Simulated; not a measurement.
# Pd4Mn4, PBE: a self-consistent calculation at fixed positions

Program: an electronic-structure code (development build), plane waves with its own PAW datasets. The cell is strained, with displaced atoms. It was generated, and needn't be a real material.

## Input

Lengths are in Å, energies in eV and positions fractional. Keys for the starting density, mixing and convergence are left out.

```yaml
crystal:
  lattice:
    - [2.762514, 0.042231, -2.629576]
    - [0.044295, 5.370367, -0.040167]
    - [2.706426, 0.002064, 2.573487]
  atoms:
    - { symbol: Pd, position: [0.005886, 0.262829, 0.508015] }
    - { symbol: Pd, position: [0.98313, 0.75176, 0.504768] }
    - { symbol: Pd, position: [0.500297, 0.249883, 0.015696] }
    - { symbol: Pd, position: [0.487148, 0.74744, 0.006895] }
    - { symbol: Mn, position: [0.006316, 0.993678, 0.986629] }
    - { symbol: Mn, position: [0.010204, 0.507553, 0.001516] }
    - { symbol: Mn, position: [0.520694, 0.983892, 0.48531] }
    - { symbol: Mn, position: [0.503804, 0.507438, 0.498577] }
kpoints:
  mp_grid: { grid: [5, 4, 5], shift: [0.0, 0.5, 0.0] }
magnetization:
  spin_polarized: false
scf:
  occupations: { method: fermi_dirac }
  lower_state_search: "off"
hamiltonian:
  pseudopotentials: { kind: paw }
  xc: pbe
basis:
  ecutwfc: 420
```

## Result

- Free energy: -43471.4090 eV per cell, -5433.9261 eV per atom (its zero depends on the PAW datasets)
- Energy extrapolated to zero smearing: -43471.1971 eV per cell
- Valence electrons: 132
- k-points at the start of the run: 50
- Spin: not polarised

Electrons near each atom are the smooth valence density's integral over a sphere (radii in Å: Pd 1.40, Mn 1.40). The spheres may overlap, only waves up to 11 Å⁻¹ are summed, and the values aren't ionic charges.

| Atom | Electrons |
|---|---|
| Pd 1 | 18.55 |
| Pd 2 | 18.83 |
| Pd 3 | 18.54 |
| Pd 4 | 18.81 |
| Mn 5 | 16.24 |
| Mn 6 | 16.37 |
| Mn 7 | 16.34 |
| Mn 8 | 16.38 |

Long-wave Fourier components of the smooth valence density, as its integral over the cell times exp(-iG·r), in electrons:

| h k l | d, Å | Re | Im |
|---|---|---|---|
| 0 1 0 | 5.369 | -1.37 | 3.15 |
| 1 0 0 | 3.808 | 0.03 | 0.46 |
| 0 0 1 | 3.730 | -0.04 | -1.14 |
| 1 1 0 | 3.139 | -1.33 | 0.84 |
| 1 -1 0 | 3.074 | 0.32 | 2.07 |
| 0 1 1 | 3.064 | 0.35 | -0.57 |
| 0 1 -1 | 3.063 | 1.04 | -0.72 |
| 1 0 1 | 2.734 | -3.37 | -0.02 |
| 0 2 0 | 2.685 | -3.44 | 2.49 |
| 1 0 -1 | 2.601 | -3.04 | -7.93 |
| 1 1 1 | 2.452 | 3.74 | 2.87 |
| 1 -1 1 | 2.421 | -2.15 | -1.27 |
| 1 1 -1 | 2.355 | 2.12 | -0.07 |
| 1 -1 -1 | 2.327 | -1.17 | -4.32 |

This state isn't known to be the ground state.
